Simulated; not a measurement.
# SmO6Ba2Re, r2SCAN: a self-consistent calculation at fixed positions

Program: an electronic-structure code (development build), plane waves with its own PAW datasets. The cell is strained, with displaced atoms. It was generated, and needn't be a real material.

## Input

Lengths are in Å, energies in eV and positions fractional. Keys for the starting density, mixing and convergence are left out.

```yaml
crystal:
  lattice:
    - [0.067148, 4.144455, 4.21577]
    - [4.246066, 0.003059, 4.279858]
    - [4.260157, 4.222635, -0.011032]
  atoms:
    - { symbol: Sm, position: [0.495713, 0.49021, 0.507785] }
    - { symbol: O, position: [0.746544, 0.25088, 0.248396] }
    - { symbol: O, position: [0.250233, 0.745513, 0.250253] }
    - { symbol: O, position: [0.245943, 0.749492, 0.750402] }
    - { symbol: O, position: [0.750235, 0.248758, 0.747623] }
    - { symbol: O, position: [0.240292, 0.245851, 0.756965] }
    - { symbol: O, position: [0.748433, 0.744852, 0.252901] }
    - { symbol: Ba, position: [0.253187, 0.246211, 0.252024] }
    - { symbol: Ba, position: [0.751208, 0.751003, 0.749315] }
    - { symbol: Re, position: [0.988987, 0.999071, 0.001219] }
kpoints:
  mp_grid: { grid: [4, 4, 4], shift: [0.5, 0.5, 0.0] }
magnetization:
  spin_polarized: false
scf:
  occupations: { method: fermi_dirac }
  lower_state_search: standard
hamiltonian:
  pseudopotentials: { kind: paw }
  xc: r2scan
basis:
  ecutwfc: 500
```

## Result

- Free energy: -34485.0093 eV per cell, -3448.5009 eV per atom (its zero depends on the PAW datasets)
- Energy extrapolated to zero smearing: -34484.8631 eV per cell
- Valence electrons: 87
- k-points at the start of the run: 32
- Spin: not polarised

Electrons near each atom are the smooth valence density's integral over a sphere (radii in Å: Sm 1.40, O 0.95, Ba 1.40, Re 1.40). The spheres may overlap, only waves up to 11 Å⁻¹ are summed, and the values aren't ionic charges.

| Atom | Electrons |
|---|---|
| Sm 1 | 14.39 |
| O 2 | 5.71 |
| O 3 | 5.70 |
| O 4 | 5.70 |
| O 5 | 5.73 |
| O 6 | 5.70 |
| O 7 | 5.69 |
| Ba 8 | 7.35 |
| Ba 9 | 7.35 |
| Re 10 | 13.55 |

Long-wave Fourier components of the smooth valence density, as its integral over the cell times exp(-iG·r), in electrons:

| h k l | d, Å | Re | Im |
|---|---|---|---|
| 0 0 1 | 4.911 | -0.71 | 0.48 |
| 1 1 1 | 4.893 | -0.63 | 0.27 |
| 0 1 0 | 4.887 | -0.72 | -0.66 |
| 1 0 0 | 4.790 | -0.54 | 0.44 |
| 1 1 0 | 4.253 | 21.4 | 1.59 |
| 0 1 1 | 4.219 | 21.4 | 0.29 |
| 1 0 1 | 4.181 | 21.4 | 0.88 |
| 1 2 1 | 3.014 | 14.5 | 1.05 |
| 0 1 -1 | 3.009 | 14.5 | 0.47 |
| 1 1 2 | 2.999 | 14.4 | -0.21 |
| 1 0 -1 | 2.976 | 14.2 | 0.35 |
| 2 1 1 | 2.955 | 14.0 | 1.13 |
| 1 -1 0 | 2.941 | 14.0 | 0.07 |
| 1 2 0 | 2.576 | -1.00 | -0.57 |

This state isn't known to be the ground state.
